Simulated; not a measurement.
# Ni2SnMn, a composed functional: a self-consistent calculation at fixed positions

Program: an electronic-structure code (development build), plane waves with its own PAW datasets. The cell is strained, with displaced atoms. It was generated, and needn't be a real material.

## Input

Lengths are in Å, energies in eV and positions fractional. Keys for the starting density, mixing and convergence are left out.

```yaml
crystal:
  lattice:
    - [-0.000459, 3.006212, 3.007387]
    - [3.004416, 0.000843, 3.006086]
    - [3.004032, 3.004528, 0.001226]
  atoms:
    - { symbol: Ni, position: [0.328701, 0.209822, 0.208077] }
    - { symbol: Ni, position: [0.724291, 0.795073, 0.732206] }
    - { symbol: Sn, position: [0.513061, 0.408959, 0.514342] }
    - { symbol: Mn, position: [0.996716, 0.940507, 0.980235] }
kpoints:
  mp_grid: { grid: [5, 5, 5], shift: [0.0, 0.0, 0.0] }
magnetization:
  spin_polarized: false
scf:
  occupations: { method: fermi_dirac, width: 0.0273 }
  lower_state_search: "off"
hamiltonian:
  pseudopotentials: { kind: paw }
  xc:
    exchange: { pbe: { weight: 1.0, kappa: 1.139, mu: 0.1683 } }
    correlation: lda
basis:
  ecutwfc: 420
```

## Result

- Free energy: -21649.0070 eV per cell, -5412.2517 eV per atom (its zero depends on the PAW datasets)
- Energy extrapolated to zero smearing: -21648.9935 eV per cell
- Valence electrons: 65
- k-points at the start of the run: 63
- Spin: not polarised

Electrons near each atom are the smooth valence density's integral over a sphere (radii in Å: Ni 1.38, Sn 1.40, Mn 1.40). The spheres may overlap, only waves up to 11 Å⁻¹ are summed, and the values aren't ionic charges.

| Atom | Electrons |
|---|---|
| Ni 1 | 17.99 |
| Ni 2 | 18.14 |
| Sn 3 | 12.74 |
| Mn 4 | 14.62 |

Long-wave Fourier components of the smooth valence density, as its integral over the cell times exp(-iG·r), in electrons:

| h k l | d, Å | Re | Im |
|---|---|---|---|
| 1 0 0 | 3.471 | -7.07 | 2.55 |
| 1 1 1 | 3.471 | 0.94 | 2.06 |
| 0 1 0 | 3.469 | 10.6 | -0.96 |
| 0 0 1 | 3.469 | 4.29 | 2.65 |
| 1 1 0 | 3.006 | -10.0 | 12.9 |
| 1 0 1 | 3.005 | -8.09 | -0.46 |
| 0 1 1 | 3.005 | -8.96 | 4.44 |
| 2 1 1 | 2.126 | 32.9 | 2.49 |
| 1 0 -1 | 2.125 | 32.6 | -7.82 |
| 1 2 1 | 2.125 | 29.3 | 10.6 |
| 1 -1 0 | 2.125 | 30.0 | -8.91 |
| 1 1 2 | 2.124 | 33.3 | 10.7 |
| 0 1 -1 | 2.124 | 33.3 | 1.03 |
| 2 1 0 | 1.813 | 8.83 | -1.59 |

This state isn't known to be the ground state.
